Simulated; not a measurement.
# Ga2C6, a composed functional: a self-consistent calculation at fixed positions

Program: an electronic-structure code (development build), plane waves with its own PAW datasets. The cell is a known structure type with other elements put in, at an estimated volume. It was generated, and needn't be a real material.

## Input

Lengths are in Å, energies in eV and positions fractional. Keys for the starting density, mixing and convergence are left out.

```yaml
crystal:
  lattice:
    - [4.84222, 0.0, 0.0]
    - [-2.42111, 4.193487, 0.0]
    - [0.0, 0.0, 3.908689]
  atoms:
    - { symbol: Ga, position: [0.3333, 0.6667, 0.25] }
    - { symbol: Ga, position: [0.6666, 0.3333, 0.75] }
    - { symbol: C, position: [0.833, 0.666, 0.25] }
    - { symbol: C, position: [0.167, 0.833, 0.75] }
    - { symbol: C, position: [0.334, 0.167, 0.25] }
    - { symbol: C, position: [0.167, 0.334, 0.75] }
    - { symbol: C, position: [0.833, 0.167, 0.25] }
    - { symbol: C, position: [0.666, 0.833, 0.75] }
kpoints:
  mp_grid: { grid: [3, 3, 3], shift: [0, 0, 0] }
magnetization:
  spin_polarized: false
scf:
  occupations: { method: fermi_dirac }
hamiltonian:
  pseudopotentials: { kind: paw }
  xc: { preset: r2scan0, exx: 0.352 }
basis:
  ecutwfc: 500
```

## Result

The hybrid ran on the mesh above. Its free energy and density were then corrected to a 4×4×5 mesh, by adding the change that an r2SCAN run showed between the two meshes.

- Free energy: -9055.4669 eV per cell, -1131.9334 eV per atom (its zero depends on the PAW datasets)
- Valence electrons: 50
- k-points at the start of the run: 8
- Spin: not polarised

Electrons near each atom are the smooth valence density's integral over a sphere (radii in Å: Ga 1.40, C 1.06). The spheres may overlap, only waves up to 11 Å⁻¹ are summed, and the values aren't ionic charges.

| Atom | Electrons |
|---|---|
| Ga 1 | 12.11 |
| Ga 2 | 12.11 |
| C 3 | 3.22 |
| C 4 | 3.22 |
| C 5 | 3.22 |
| C 6 | 3.22 |
| C 7 | 3.22 |
| C 8 | 3.22 |

Long-wave Fourier components of the smooth valence density, as its integral over the cell times exp(-iG·r), in electrons:

| h k l | d, Å | Re | Im |
|---|---|---|---|
| 0 1 0 | 4.194 | -7.58 | 0.00 |
| 1 0 0 | 4.194 | -7.59 | 0.00 |
| 1 -1 0 | 4.194 | -7.59 | 0.00 |
| 0 1 1 | 2.859 | 11.6 | 0.00 |
| 0 1 -1 | 2.859 | -11.6 | 0.00 |
| 1 0 1 | 2.859 | -11.6 | 0.00 |
| 1 0 -1 | 2.859 | 11.6 | 0.00 |
| 1 -1 1 | 2.859 | 11.6 | 0.00 |
| 1 -1 -1 | 2.859 | -11.6 | 0.00 |
| 1 1 0 | 2.421 | 12.6 | 0.01 |
| 1 -2 0 | 2.421 | 12.6 | 0.01 |
| 2 -1 0 | 2.421 | 12.6 | 0.01 |
| 0 2 0 | 2.097 | -10.7 | 0.00 |
| 2 0 0 | 2.097 | -10.7 | 0.00 |

This state isn't known to be the ground state.
